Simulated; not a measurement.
# Sr3As3Na2Rb, a composed functional: a self-consistent calculation at fixed positions

Program: an electronic-structure code (development build), plane waves with its own PAW datasets. The cell is a crystal's, with a point defect. It was generated, and needn't be a real material.

## Input

Lengths are in Å, energies in eV and positions fractional. Keys for the starting density, mixing and convergence are left out.

```yaml
crystal:
  lattice:
    - [4.088591, 6.950929, 0.216374]
    - [-4.265293, 7.052948, 0.199697]
    - [0.009767, 0.140683, 4.947955]
  atoms:
    - { symbol: Sr, position: [0.581131, 0.417246, 0.461294] }
    - { symbol: Sr, position: [0.403321, 0.999953, 0.53754] }
    - { symbol: Sr, position: [0.009881, 0.580004, 0.346899] }
    - { symbol: As, position: [0.931409, 0.06564, 0.491243] }
    - { symbol: As, position: [0.303326, 0.322347, 0.960171] }
    - { symbol: As, position: [0.719464, 0.591619, 0.045748] }
    - { symbol: Na, position: [0.286077, 0.763838, 0.071887] }
    - { symbol: Rb, position: [0.764766, 0.966638, 0.038999] }
    - { symbol: Na, position: [0.978417, 0.200745, 0.899613] }
kpoints:
  mp_grid: { grid: [2, 2, 2], shift: [0, 0, 0] }
magnetization:
  spin_polarized: false
scf:
  occupations: { method: fermi_dirac }
hamiltonian:
  pseudopotentials: { kind: paw }
  xc:
    exchange: pbe
    correlation: pbe
    exx: { coeff: 0.292, omega: 0.305 }
basis:
  ecutwfc: 420
```

## Result

The hybrid ran on the mesh above. Its free energy and density were then corrected to a 3×3×4 mesh, by adding the change that a PBE run showed between the two meshes.

- Free energy: -31461.8167 eV per cell, -3495.7574 eV per atom (its zero depends on the PAW datasets)
- Valence electrons: 102
- k-points at the start of the run: 8
- Spin: not polarised

Electrons near each atom are the smooth valence density's integral over a sphere (radii in Å: Sr 1.40, As 1.40, Na 1.40, Rb 1.40). The spheres may overlap, only waves up to 11 Å⁻¹ are summed, and the values aren't ionic charges.

| Atom | Electrons |
|---|---|
| Sr 1 | 8.03 |
| Sr 2 | 7.93 |
| Sr 3 | 8.04 |
| As 4 | 14.06 |
| As 5 | 13.94 |
| As 6 | 14.05 |
| Na 7 | 8.25 |
| Rb 8 | 7.57 |
| Na 9 | 8.45 |

Long-wave Fourier components of the smooth valence density, as its integral over the cell times exp(-iG·r), in electrons:

| h k l | d, Å | Re | Im |
|---|---|---|---|
| 0 1 0 | 7.250 | -0.67 | -8.94 |
| 1 0 0 | 7.093 | 6.82 | 5.86 |
| 1 1 0 | 6.992 | 3.98 | -5.58 |
| 0 0 1 | 4.941 | 14.1 | -7.38 |
| 1 -1 0 | 4.176 | 17.0 | 4.02 |
| 1 1 1 | 4.151 | -12.2 | -4.03 |
| 0 1 1 | 4.133 | -2.19 | 11.9 |
| 1 0 1 | 4.120 | -0.18 | -5.12 |
| 1 2 0 | 4.114 | 21.0 | 1.15 |
| 0 1 -1 | 4.035 | -29.3 | -3.84 |
| 2 1 0 | 4.027 | 19.9 | 7.76 |
| 1 0 -1 | 3.992 | -10.8 | -3.33 |
| 1 1 -1 | 3.929 | -16.6 | -2.40 |
| 0 2 0 | 3.625 | 8.61 | -10.5 |

This state isn't known to be the ground state.
